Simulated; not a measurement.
# Bi2W, PBE: a self-consistent calculation at fixed positions

Program: an electronic-structure code (development build), plane waves with its own PAW datasets. The cell is a known structure type with other elements put in, at an estimated volume. It was generated, and needn't be a real material.

## Input

Lengths are in Å, energies in eV and positions fractional. Keys for the starting density, mixing and convergence are left out.

```yaml
crystal:
  lattice:
    - [0.0, 3.14495109, 3.14495109]
    - [3.14495109, 0.0, 3.14495109]
    - [3.14495109, 3.14495109, 0.0]
  atoms:
    - { symbol: Bi, position: [0.25, 0.25, 0.25] }
    - { symbol: Bi, position: [0.75, 0.75, 0.75] }
    - { symbol: W, position: [0.0, 0.0, 0.0], spin: 1, spin_axis: [1.0, 0.0, 0.0] }
kpoints:
  mp_grid: { grid: [5, 5, 5], shift: [0.0, 0.0, 0.0] }
magnetization:
  noncollinear: true
  spin_orbit: false
  spin_spiral: { q: [0.142857, 0.0, 0.0] }
scf:
  occupations: { method: cold, width: 0.0888 }
hamiltonian:
  pseudopotentials: { kind: paw }
  xc: pbe
basis:
  ecutwfc: 420
```

## Result

- Free energy: -35172.9702 eV per cell, -11724.3234 eV per atom (its zero depends on the PAW datasets)
- Energy extrapolated to zero smearing: -35172.9697 eV per cell
- Valence electrons: 44
- k-points at the start of the run: 19
- Spin: spinor wavefunctions, with every site's spin moment under 0.01 μB

Electrons near each atom are the smooth valence density's integral over a sphere (radii in Å: Bi 1.40, W 1.40). The spheres may overlap, only waves up to 11 Å⁻¹ are summed, and the values aren't ionic charges.

| Atom | Electrons |
|---|---|
| Bi 1 | 13.26 |
| Bi 2 | 13.26 |
| W 3 | 12.94 |

Long-wave Fourier components of the smooth valence density, as its integral over the cell times exp(-iG·r), in electrons:

| h k l | d, Å | Re | Im |
|---|---|---|---|
| 0 0 1 | 3.631 | 9.00 | 0.00 |
| 0 1 0 | 3.631 | 9.00 | 0.00 |
| 1 0 0 | 3.631 | 8.98 | 0.00 |
| 1 1 1 | 3.631 | 9.00 | 0.00 |
| 0 1 1 | 3.145 | -8.76 | 0.00 |
| 1 0 1 | 3.145 | -8.76 | 0.00 |
| 1 1 0 | 3.145 | -8.76 | 0.00 |
| 0 1 -1 | 2.224 | 15.3 | 0.00 |
| 1 0 -1 | 2.224 | 15.3 | 0.00 |
| 1 1 2 | 2.224 | 15.3 | 0.00 |
| 1 2 1 | 2.224 | 15.3 | 0.00 |
| 1 -1 0 | 2.224 | 15.3 | 0.00 |
| 2 1 1 | 2.224 | 15.3 | 0.00 |
| 0 1 2 | 1.897 | 3.43 | 0.00 |

This state isn't known to be the ground state.
